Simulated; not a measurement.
# H4Ti2SrVO3, r2SCAN +U: a self-consistent calculation at fixed positions

Program: an electronic-structure code (development build), plane waves with its own PAW datasets. The cell is a stack of two films. It was generated, and needn't be a real material.

## Input

Lengths are in Å, energies in eV and positions fractional. Keys for the starting density, mixing and convergence are left out.

```yaml
crystal:
  lattice:
    - [3.419479, -0.026912, 0.023718]
    - [-0.05957, -3.448112, -0.006661]
    - [0.059855, 0.015308, 8.636629]
  atoms:
    - { symbol: H, position: [0.39825, 0.332305, 0.049567] }
    - { symbol: H, position: [0.875832, 0.820517, 0.259297] }
    - { symbol: H, position: [0.871815, 0.823096, 0.060708] }
    - { symbol: H, position: [0.364334, 0.329984, 0.264057] }
    - { symbol: Ti, position: [0.895232, 0.32028, 0.153931] }
    - { symbol: Ti, position: [0.372216, 0.83631, 0.35803] }
    - { symbol: Sr, position: [0.107, 0.072105, 0.872983] }
    - { symbol: V, position: [0.569964, 0.564601, 0.60187] }
    - { symbol: O, position: [0.595449, 0.563705, 0.877352] }
    - { symbol: O, position: [0.117228, 0.585971, 0.586049] }
    - { symbol: O, position: [0.599713, 0.078961, 0.607359] }
kpoints:
  mp_grid: { grid: [5, 5, 2], shift: [0.0, 0.0, 0.0] }
magnetization:
  spin_polarized: false
scf:
  occupations: { method: fermi_dirac, width: 0.0948 }
  lower_state_search: "off"
hamiltonian:
  pseudopotentials: { kind: paw }
  xc: r2scan
  hubbard:
    projectors: all-electron-ortho-atomic
    sites:
      - { species: Ti, l: d, u: 4.94, j: 0.8 }
      - { species: V, l: d, u: 3.42, j: 0.98 }
basis:
  ecutwfc: 500
```

## Result

- Free energy: -13241.8943 eV per cell, -1203.8086 eV per atom (its zero depends on the PAW datasets)
- Energy extrapolated to zero smearing: -13241.8430 eV per cell
- Valence electrons: 69
- k-points at the start of the run: 26
- Spin: not polarised

Electrons near each atom are the smooth valence density's integral over a sphere (radii in Å: H 0.66, Ti 1.40, Sr 1.40, V 1.40, O 0.95). The spheres may overlap, only waves up to 11 Å⁻¹ are summed, and the values aren't ionic charges.

| Atom | Electrons |
|---|---|
| H 1 | 0.72 |
| H 2 | 0.76 |
| H 3 | 0.75 |
| H 4 | 0.76 |
| Ti 5 | 11.08 |
| Ti 6 | 11.02 |
| Sr 7 | 8.39 |
| V 8 | 15.26 |
| O 9 | 5.69 |
| O 10 | 6.05 |
| O 11 | 5.96 |

Eigenvalues of the Hubbard occupation matrices (for one spin):

- Ti 5 3d: 0.13 0.21 0.28 0.38 0.46
- Ti 6 3d: 0.10 0.12 0.15 0.51 0.54
- V 8 3d: 0.23 0.28 0.34 0.36 0.52

Long-wave Fourier components of the smooth valence density, as its integral over the cell times exp(-iG·r), in electrons:

| h k l | d, Å | Re | Im |
|---|---|---|---|
| 0 0 1 | 8.636 | -7.79 | 3.91 |
| 0 0 2 | 4.318 | 0.97 | -7.88 |
| 0 1 0 | 3.449 | -7.14 | 2.95 |
| 1 0 0 | 3.419 | -7.63 | 1.98 |
| 0 1 -1 | 3.207 | 4.46 | -6.89 |
| 0 1 1 | 3.199 | 0.29 | -15.5 |
| 1 0 1 | 3.194 | 10.6 | -2.64 |
| 1 0 -1 | 3.164 | 15.1 | 9.42 |
| 0 0 3 | 2.879 | -0.95 | 17.4 |
| 0 1 -2 | 2.700 | 5.33 | -9.37 |
| 1 0 2 | 2.699 | 9.08 | -2.73 |
| 0 1 2 | 2.690 | -10.9 | 14.3 |
| 1 0 -2 | 2.663 | -14.0 | 2.49 |
| 1 -1 0 | 2.439 | -2.17 | 2.90 |

This state isn't known to be the ground state.
